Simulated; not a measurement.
# Cs4P6, r2SCAN: a self-consistent calculation at fixed positions

Program: an electronic-structure code (development build), plane waves with its own PAW datasets. The cell is disordered. It was generated, and needn't be a real material.

## Input

Lengths are in Å, energies in eV and positions fractional. Keys for the starting density, mixing and convergence are left out.

```yaml
crystal:
  lattice:
    - [7.790751, 0.793056, -0.305051]
    - [0.249292, 7.177694, -0.395486]
    - [-0.077741, 0.560835, 6.612135]
  atoms:
    - { symbol: Cs, position: [0.454236, 0.615377, 0.114596] }
    - { symbol: Cs, position: [0.486596, 0.118941, 0.797609] }
    - { symbol: P, position: [0.674604, 0.43841, 0.540555] }
    - { symbol: P, position: [0.066788, 0.66246, 0.315876] }
    - { symbol: P, position: [0.657519, 0.894403, 0.40599] }
    - { symbol: P, position: [0.196213, 0.482834, 0.651863] }
    - { symbol: P, position: [0.430787, 0.688962, 0.612773] }
    - { symbol: P, position: [0.878634, 0.55049, 0.03872] }
    - { symbol: Cs, position: [0.156642, 0.197359, 0.271282] }
    - { symbol: Cs, position: [0.003129, 0.902883, 0.766117] }
kpoints:
  mp_grid: { grid: [3, 3, 3], shift: [0.5, 0.0, 0.0] }
magnetization:
  spin_polarized: false
scf:
  occupations: { method: fermi_dirac, width: 0.031 }
  lower_state_search: "off"
hamiltonian:
  pseudopotentials: { kind: paw }
  xc: r2scan
basis:
  ecutwfc: 500
```

## Result

- Free energy: -27295.1936 eV per cell, -2729.5194 eV per atom (its zero depends on the PAW datasets)
- Energy extrapolated to zero smearing: -27295.1767 eV per cell
- Valence electrons: 66
- k-points at the start of the run: 14
- Spin: not polarised

Electrons near each atom are the smooth valence density's integral over a sphere (radii in Å: Cs 1.40, P 1.39). The spheres may overlap, only waves up to 11 Å⁻¹ are summed, and the values aren't ionic charges.

| Atom | Electrons |
|---|---|
| Cs 1 | 6.73 |
| Cs 2 | 6.70 |
| P 3 | 3.98 |
| P 4 | 4.10 |
| P 5 | 3.97 |
| P 6 | 4.17 |
| P 7 | 4.18 |
| P 8 | 4.04 |
| Cs 9 | 6.70 |
| Cs 10 | 6.70 |

Long-wave Fourier components of the smooth valence density, as its integral over the cell times exp(-iG·r), in electrons:

| h k l | d, Å | Re | Im |
|---|---|---|---|
| 1 0 0 | 7.754 | -2.72 | -6.00 |
| 0 1 0 | 7.120 | -4.72 | 6.80 |
| 0 0 1 | 6.626 | -3.58 | 2.05 |
| 1 1 0 | 5.650 | -1.46 | 1.47 |
| 1 0 -1 | 5.157 | 1.91 | 3.07 |
| 0 1 1 | 4.938 | -0.26 | 6.04 |
| 1 0 1 | 4.926 | -1.03 | -3.29 |
| 1 -1 0 | 4.915 | 4.32 | 0.65 |
| 0 1 -1 | 4.768 | -0.91 | -5.86 |
| 1 1 -1 | 4.312 | 8.45 | -5.32 |
| 1 1 1 | 4.287 | -8.68 | 2.48 |
| 1 -1 -1 | 4.053 | -5.67 | 0.03 |
| 2 0 0 | 3.877 | 9.81 | -4.75 |
| 1 -1 1 | 3.850 | 5.96 | -6.66 |

This state isn't known to be the ground state.
